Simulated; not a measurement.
# Ti4F6O4, PBE +U: a self-consistent calculation at fixed positions

Program: an electronic-structure code (development build), plane waves with its own PAW datasets. The cell is a known structure type with other elements put in, at an estimated volume. It was generated, and needn't be a real material.

## Input

Lengths are in Å, energies in eV and positions fractional. Keys for the starting density, mixing and convergence are left out.

```yaml
crystal:
  lattice:
    - [0.0, 5.14182375, 0.0]
    - [5.68360333, 0.0, 0.0]
    - [-2.23139843, 2.57091187, -6.06087575]
  atoms:
    - { symbol: Ti, position: [0.59527, 0.31286, 0.31855] }
    - { symbol: Ti, position: [0.91382, 0.18714, 0.68145] }
    - { symbol: Ti, position: [0.40473, 0.68714, 0.68145] }
    - { symbol: Ti, position: [0.08618, 0.81286, 0.31855] }
    - { symbol: F, position: [0.44814, 0.97005, 0.20542] }
    - { symbol: F, position: [0.65356, 0.52995, 0.79458] }
    - { symbol: F, position: [0.55186, 0.02995, 0.79458] }
    - { symbol: F, position: [0.34644, 0.47005, 0.20542] }
    - { symbol: F, position: [0.8935, 0.25, 0.0] }
    - { symbol: F, position: [0.1065, 0.75, 0.0] }
    - { symbol: O, position: [0.24393, 0.35909, 0.59814] }
    - { symbol: O, position: [0.84207, 0.14091, 0.40186] }
    - { symbol: O, position: [0.75607, 0.64091, 0.40186] }
    - { symbol: O, position: [0.15793, 0.85909, 0.59814] }
kpoints:
  mp_grid: { grid: [4, 4, 3], shift: [0.5, 0.5, 0.0] }
magnetization:
  spin_polarized: true
scf:
  occupations: { method: cold, width: 0.1325 }
hamiltonian:
  pseudopotentials: { kind: paw }
  xc: pbe
  hubbard:
    projectors: all-electron-ortho-atomic
    sites: [{ species: Ti, l: d, u_eff: 6.12 }]
basis:
  ecutwfc: 420
```

## Result

- Free energy: -17117.2034 eV per cell, -1222.6574 eV per atom (its zero depends on the PAW datasets)
- Energy extrapolated to zero smearing: -17117.2034 eV per cell
- Valence electrons: 114
- k-points at the start of the run: 24 (the crystal's symmetry wasn't imposed)
- Spin: collinear
- Total spin moment of the cell: about 2.0 μB

Electrons near each atom are the smooth valence density's integral over a sphere (radii in Å: Ti 1.40, F 0.96, O 0.95). The spheres may overlap, only waves up to 11 Å⁻¹ are summed, and the values aren't ionic charges. The spin moments are the program's own, from other spheres that don't overlap.

| Atom | Electrons | Spin moment, μB |
|---|---|---|
| Ti 1 | 11.14 | 0.42 |
| Ti 2 | 11.14 | 0.42 |
| Ti 3 | 11.14 | 0.42 |
| Ti 4 | 11.14 | 0.42 |
| F 5 | 6.72 | -0.01 |
| F 6 | 6.72 | -0.01 |
| F 7 | 6.72 | -0.01 |
| F 8 | 6.72 | -0.01 |
| F 9 | 6.72 | -0.02 |
| F 10 | 6.72 | -0.02 |
| O 11 | 5.74 | -0.09 |
| O 12 | 5.74 | -0.09 |
| O 13 | 5.74 | -0.09 |
| O 14 | 5.74 | -0.09 |

Long-wave Fourier components of the smooth valence density, as its integral over the cell times exp(-iG·r), in electrons:

| h k l | d, Å | Re | Im |
|---|---|---|---|
| 0 0 1 | 6.061 | -14.6 | 0.00 |
| 1 0 0 | 4.734 | -2.43 | 0.00 |
| 1 0 1 | 4.734 | -2.43 | 0.00 |
| 1 1 0 | 3.804 | 30.7 | 0.00 |
| 1 -1 1 | 3.804 | -30.7 | 0.00 |
| 1 -1 0 | 3.325 | -11.1 | 0.00 |
| 1 1 1 | 3.325 | 11.1 | 0.00 |
| 1 0 -1 | 3.177 | 1.29 | 0.00 |
| 1 0 2 | 3.177 | 1.29 | 0.00 |
| 1 1 -1 | 3.129 | -22.8 | 0.00 |
| 1 -1 2 | 3.129 | 22.8 | 0.00 |
| 0 0 2 | 3.030 | -19.7 | 0.00 |
| 0 2 -1 | 2.828 | -9.59 | 0.00 |
| 0 2 0 | 2.667 | -12.3 | 0.00 |

This state isn't known to be the ground state.
